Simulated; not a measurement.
# Ti4C2S2, r2SCAN: a self-consistent calculation at fixed positions

Program: an electronic-structure code (development build), plane waves with its own PAW datasets. The cell is disordered. It was generated, and needn't be a real material.

## Input

Lengths are in Å, energies in eV and positions fractional. Keys for the starting density, mixing and convergence are left out.

```yaml
crystal:
  lattice:
    - [4.609137, -0.227041, 0.168536]
    - [-1.100885, 4.8556, -0.242149]
    - [-0.471648, -0.60887, 4.630848]
  atoms:
    - { symbol: Ti, position: [0.879347, 0.741578, 0.201882] }
    - { symbol: Ti, position: [0.937876, 0.005926, 0.744669] }
    - { symbol: Ti, position: [0.368315, 0.69106, 0.556815] }
    - { symbol: Ti, position: [0.526124, 0.294709, 0.834658] }
    - { symbol: C, position: [0.347463, 0.086564, 0.387734] }
    - { symbol: C, position: [0.850433, 0.193288, 0.361555] }
    - { symbol: S, position: [0.138992, 0.391824, 0.119867] }
    - { symbol: S, position: [0.444566, 0.879069, 0.058024] }
kpoints:
  mp_grid: { grid: [4, 4, 4], shift: [0.5, 0.5, 0.5] }
magnetization:
  spin_polarized: false
scf:
  occupations: { method: fermi_dirac }
  lower_state_search: "off"
hamiltonian:
  pseudopotentials: { kind: paw }
  xc: r2scan
basis:
  ecutwfc: 500
```

## Result

- Free energy: -12327.4251 eV per cell, -1540.9281 eV per atom (its zero depends on the PAW datasets)
- Energy extrapolated to zero smearing: -12327.3117 eV per cell
- Valence electrons: 68
- k-points at the start of the run: 32
- Spin: not polarised

Electrons near each atom are the smooth valence density's integral over a sphere (radii in Å: Ti 1.40, C 1.06, S 1.32). The spheres may overlap, only waves up to 11 Å⁻¹ are summed, and the values aren't ionic charges.

| Atom | Electrons |
|---|---|
| Ti 1 | 11.34 |
| Ti 2 | 11.28 |
| Ti 3 | 11.23 |
| Ti 4 | 11.24 |
| C 5 | 3.72 |
| C 6 | 3.57 |
| S 7 | 5.91 |
| S 8 | 5.94 |

Long-wave Fourier components of the smooth valence density, as its integral over the cell times exp(-iG·r), in electrons:

| h k l | d, Å | Re | Im |
|---|---|---|---|
| 0 1 0 | 4.726 | 6.60 | 4.58 |
| 0 0 1 | 4.615 | 0.78 | 3.17 |
| 1 0 0 | 4.422 | -1.25 | 0.15 |
| 1 -1 0 | 3.811 | 5.65 | 0.67 |
| 0 1 -1 | 3.634 | -9.96 | -10.0 |
| 1 0 -1 | 3.373 | 0.07 | 12.6 |
| 0 1 1 | 3.047 | 7.33 | -1.12 |
| 1 0 1 | 3.039 | 2.78 | -1.85 |
| 1 -1 1 | 3.015 | 1.08 | -4.47 |
| 1 -1 -1 | 2.867 | 5.47 | -11.4 |
| 1 1 0 | 2.852 | 7.55 | 7.97 |
| 1 1 -1 | 2.638 | -4.77 | -10.4 |
| 1 -2 0 | 2.383 | 9.59 | 0.22 |
| 0 2 0 | 2.363 | -9.48 | -1.51 |

This state isn't known to be the ground state.
